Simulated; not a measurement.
# B2Ru2Yb, r2SCAN: a self-consistent calculation at fixed positions

Program: an electronic-structure code (development build), plane waves with its own PAW datasets. The cell is a known structure type with other elements put in, then strained and with its atoms displaced. It was generated, and needn't be a real material.

## Input

Lengths are in Å, energies in eV and positions fractional. Keys for the starting density, mixing and convergence are left out.

```yaml
crystal:
  lattice:
    - [-0.001259, 3.728467, 0.004619]
    - [3.729259, -0.001259, -0.00113]
    - [1.865312, 1.858239, -4.334596]
  atoms:
    - { symbol: B, position: [0.416335, 0.369356, 0.230227] }
    - { symbol: B, position: [0.616567, 0.615109, 0.784876] }
    - { symbol: Ru, position: [0.712678, 0.253062, 0.496789] }
    - { symbol: Ru, position: [0.239635, 0.743774, 0.514362] }
    - { symbol: Yb, position: [0.017357, 0.952724, 0.965586] }
kpoints:
  mp_grid: { grid: [5, 5, 4], shift: [0.5, 0.5, 0.0] }
magnetization:
  spin_polarized: false
scf:
  occupations: { method: fermi_dirac }
  lower_state_search: standard
hamiltonian:
  pseudopotentials: { kind: paw }
  xc: r2scan
basis:
  ecutwfc: 500
```

## Result

- Free energy: -25901.2963 eV per cell, -5180.2593 eV per atom (its zero depends on the PAW datasets)
- Energy extrapolated to zero smearing: -25901.2072 eV per cell
- Valence electrons: 62
- k-points at the start of the run: 51
- Spin: not polarised

Electrons near each atom are the smooth valence density's integral over a sphere (radii in Å: B 1.15, Ru 1.40, Yb 1.40). The spheres may overlap, only waves up to 11 Å⁻¹ are summed, and the values aren't ionic charges.

| Atom | Electrons |
|---|---|
| B 1 | 3.13 |
| B 2 | 3.07 |
| Ru 3 | 15.82 |
| Ru 4 | 15.78 |
| Yb 5 | 22.43 |

Long-wave Fourier components of the smooth valence density, as its integral over the cell times exp(-iG·r), in electrons:

| h k l | d, Å | Re | Im |
|---|---|---|---|
| 0 0 1 | 4.336 | -5.01 | 5.07 |
| 1 0 0 | 3.428 | 13.1 | -1.92 |
| 0 1 1 | 3.427 | 12.1 | 8.73 |
| 0 1 0 | 3.425 | 13.9 | 5.08 |
| 1 0 1 | 3.422 | 18.2 | 2.61 |
| 1 -1 0 | 2.638 | -0.68 | -8.74 |
| 1 1 1 | 2.636 | -0.68 | 3.56 |
| 1 0 -1 | 2.287 | 13.9 | -4.25 |
| 0 1 2 | 2.285 | 11.9 | 8.86 |
| 0 1 -1 | 2.284 | 15.5 | 1.23 |
| 1 0 2 | 2.282 | 10.9 | 3.87 |
| 1 -1 -1 | 2.256 | 24.9 | -5.34 |
| 1 1 0 | 2.254 | 27.0 | 4.70 |
| 1 -1 1 | 2.251 | 26.7 | -1.06 |

This state isn't known to be the ground state.
